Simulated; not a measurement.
# Br6Gd2, PBE: a self-consistent calculation at fixed positions

Program: an electronic-structure code (development build), plane waves with its own PAW datasets. The cell is strained, with displaced atoms. It was generated, and needn't be a real material.

## Input

Lengths are in Å, energies in eV and positions fractional. Keys for the starting density, mixing and convergence are left out.

```yaml
crystal:
  lattice:
    - [3.654284, 6.401384, -0.01597]
    - [3.655959, -6.402351, -0.011102]
    - [2.459325, 0.002169, -6.501361]
  atoms:
    - { symbol: Br, position: [0.216133, 0.215536, 0.783853] }
    - { symbol: Br, position: [0.7917, 0.790483, 0.209702] }
    - { symbol: Br, position: [0.407291, 0.076775, 0.254332] }
    - { symbol: Br, position: [0.912356, 0.575198, 0.744248] }
    - { symbol: Br, position: [0.577302, 0.91039, 0.750894] }
    - { symbol: Br, position: [0.078008, 0.415003, 0.257551] }
    - { symbol: Gd, position: [0.171898, 0.837183, 0.997378] }
    - { symbol: Gd, position: [0.839386, 0.176562, 0.991758] }
kpoints:
  mp_grid: { grid: [3, 3, 3], shift: [0.0, 0.0, 0.5] }
magnetization:
  spin_polarized: false
scf:
  occupations: { method: fermi_dirac }
  lower_state_search: "off"
hamiltonian:
  pseudopotentials: { kind: paw }
  xc: pbe
basis:
  ecutwfc: 420
```

## Result

- Free energy: -35363.2793 eV per cell, -4420.4099 eV per atom (its zero depends on the PAW datasets)
- Energy extrapolated to zero smearing: -35362.4251 eV per cell
- Valence electrons: 78
- k-points at the start of the run: 14
- Spin: not polarised

Electrons near each atom are the smooth valence density's integral over a sphere (radii in Å: Br 1.40, Gd 1.40). The spheres may overlap, only waves up to 11 Å⁻¹ are summed, and the values aren't ionic charges.

| Atom | Electrons |
|---|---|
| Br 1 | 6.12 |
| Br 2 | 6.11 |
| Br 3 | 6.04 |
| Br 4 | 6.05 |
| Br 5 | 6.05 |
| Br 6 | 6.04 |
| Gd 7 | 15.73 |
| Gd 8 | 15.72 |

Long-wave Fourier components of the smooth valence density, as its integral over the cell times exp(-iG·r), in electrons:

| h k l | d, Å | Re | Im |
|---|---|---|---|
| 0 0 1 | 6.492 | 32.9 | 1.09 |
| 1 -1 0 | 6.402 | -15.9 | -0.23 |
| 0 1 0 | 6.026 | 17.1 | -0.59 |
| 1 0 0 | 6.023 | 17.9 | -0.78 |
| 1 0 1 | 5.334 | 13.7 | -0.39 |
| 0 1 1 | 5.333 | 14.9 | -0.37 |
| 1 -1 1 | 4.560 | -12.0 | -0.56 |
| 1 -1 -1 | 4.557 | -10.8 | 0.47 |
| 0 1 -1 | 3.853 | 12.7 | -0.23 |
| 1 0 -1 | 3.851 | 13.7 | -0.16 |
| 1 -2 0 | 3.620 | -21.7 | -1.21 |
| 2 -1 0 | 3.618 | -22.4 | 0.59 |
| 1 1 1 | 3.597 | 26.1 | -1.12 |
| 2 -1 1 | 3.452 | -1.71 | 0.25 |

This state isn't known to be the ground state.
